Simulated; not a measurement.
# LaRh3O, r2SCAN: a self-consistent calculation at fixed positions

Program: an electronic-structure code (development build), plane waves with its own PAW datasets. The cell is a known structure type with other elements put in, at an estimated volume. It was generated, and needn't be a real material.

## Input

Lengths are in Å, energies in eV and positions fractional. Keys for the starting density, mixing and convergence are left out.

```yaml
crystal:
  lattice:
    - [4.328316, 0.0, 0.0]
    - [0.0, 4.328316, 0.0]
    - [0.0, 0.0, 4.328316]
  atoms:
    - { symbol: La, position: [0.0, 0.0, 0.0] }
    - { symbol: Rh, position: [0.0, 0.5, 0.5] }
    - { symbol: Rh, position: [0.5, 0.0, 0.5] }
    - { symbol: Rh, position: [0.5, 0.5, 0.0] }
    - { symbol: O, position: [0.5, 0.5, 0.5] }
kpoints:
  mp_grid: { grid: [4, 4, 4], shift: [0.0, 0.0, 0.0] }
magnetization:
  spin_polarized: false
scf:
  occupations: { method: fermi_dirac }
  lower_state_search: "off"
hamiltonian:
  pseudopotentials: { kind: paw }
  xc: r2scan
basis:
  ecutwfc: 500
```

## Result

- Free energy: -26078.6812 eV per cell, -5215.7362 eV per atom (its zero depends on the PAW datasets)
- Energy extrapolated to zero smearing: -26078.6102 eV per cell
- Valence electrons: 68
- k-points at the start of the run: 10
- Spin: not polarised

Electrons near each atom are the smooth valence density's integral over a sphere (radii in Å: La 1.40, Rh 1.40, O 0.95). The spheres may overlap, only waves up to 11 Å⁻¹ are summed, and the values aren't ionic charges.

| Atom | Electrons |
|---|---|
| La 1 | 8.33 |
| Rh 2 | 16.26 |
| Rh 3 | 16.26 |
| Rh 4 | 16.26 |
| O 5 | 5.68 |

Long-wave Fourier components of the smooth valence density, as its integral over the cell times exp(-iG·r), in electrons:

| h k l | d, Å | Re | Im |
|---|---|---|---|
| 0 0 1 | 4.328 | -12.0 | 0.00 |
| 0 1 0 | 4.328 | -12.0 | 0.00 |
| 1 0 0 | 4.328 | -12.0 | 0.00 |
| 0 1 1 | 3.061 | -2.56 | 0.00 |
| 0 1 -1 | 3.061 | -2.56 | 0.00 |
| 1 0 1 | 3.061 | -2.56 | 0.00 |
| 1 0 -1 | 3.061 | -2.56 | 0.00 |
| 1 1 0 | 3.061 | -2.56 | 0.00 |
| 1 -1 0 | 3.061 | -2.56 | 0.00 |
| 1 1 1 | 2.499 | 25.9 | 0.00 |
| 1 1 -1 | 2.499 | 25.9 | 0.00 |
| 1 -1 1 | 2.499 | 25.9 | 0.00 |
| 1 -1 -1 | 2.499 | 25.9 | 0.00 |
| 0 0 2 | 2.164 | 27.8 | 0.00 |

This state isn't known to be the ground state.
